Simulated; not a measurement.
# Cs2H2Cl2, PBE: a self-consistent calculation at fixed positions

Program: an electronic-structure code (development build), plane waves with its own PAW datasets. The cell is a known structure type with other elements put in, at an estimated volume. It was generated, and needn't be a real material.

## Input

Lengths are in Å, energies in eV and positions fractional. Keys for the starting density, mixing and convergence are left out.

```yaml
crystal:
  lattice:
    - [4.665378, 0.0, 0.0]
    - [0.0, 4.665378, 0.0]
    - [0.0, 0.0, 7.592995]
  atoms:
    - { symbol: Cs, position: [0.0, 0.5, 0.175] }
    - { symbol: Cs, position: [0.5, 0.0, 0.825] }
    - { symbol: H, position: [0.0, 0.0, 0.0] }
    - { symbol: H, position: [0.5, 0.5, 0.0] }
    - { symbol: Cl, position: [0.0, 0.5, 0.67] }
    - { symbol: Cl, position: [0.5, 0.0, 0.33] }
kpoints:
  mp_grid: { grid: [4, 4, 3], shift: [0.0, 0.0, 0.5] }
magnetization:
  spin_polarized: false
scf:
  occupations: { method: fermi_dirac }
  lower_state_search: "off"
hamiltonian:
  pseudopotentials: { kind: paw }
  xc: pbe
basis:
  ecutwfc: 420
```

## Result

- Free energy: -13533.6652 eV per cell, -2255.6109 eV per atom (its zero depends on the PAW datasets)
- Energy extrapolated to zero smearing: -13533.5748 eV per cell
- Valence electrons: 34
- k-points at the start of the run: 12
- Spin: not polarised

Electrons near each atom are the smooth valence density's integral over a sphere (radii in Å: Cs 1.40, H 0.66, Cl 1.28). The spheres may overlap, only waves up to 11 Å⁻¹ are summed, and the values aren't ionic charges.

| Atom | Electrons |
|---|---|
| Cs 1 | 6.68 |
| Cs 2 | 6.68 |
| H 3 | 0.52 |
| H 4 | 0.52 |
| Cl 5 | 6.11 |
| Cl 6 | 6.11 |

Long-wave Fourier components of the smooth valence density, as its integral over the cell times exp(-iG·r), in electrons:

| h k l | d, Å | Re | Im |
|---|---|---|---|
| 0 0 1 | 7.593 | 2.35 | 0.00 |
| 0 1 1 | 3.975 | 0.00 | -0.23 |
| 0 1 -1 | 3.975 | 0.00 | 0.23 |
| 1 0 1 | 3.975 | 0.00 | 0.23 |
| 1 0 -1 | 3.975 | 0.00 | -0.23 |
| 0 0 2 | 3.796 | -8.55 | 0.00 |
| 1 1 0 | 3.299 | -13.6 | 0.00 |
| 1 -1 0 | 3.299 | -13.6 | 0.00 |
| 1 1 1 | 3.026 | 1.95 | 0.00 |
| 1 1 -1 | 3.026 | 1.95 | 0.00 |
| 1 -1 1 | 3.026 | 1.95 | 0.00 |
| 1 -1 -1 | 3.026 | 1.95 | 0.00 |
| 0 1 2 | 2.945 | 0.00 | 10.4 |
| 0 1 -2 | 2.945 | 0.00 | -10.4 |

This state isn't known to be the ground state.
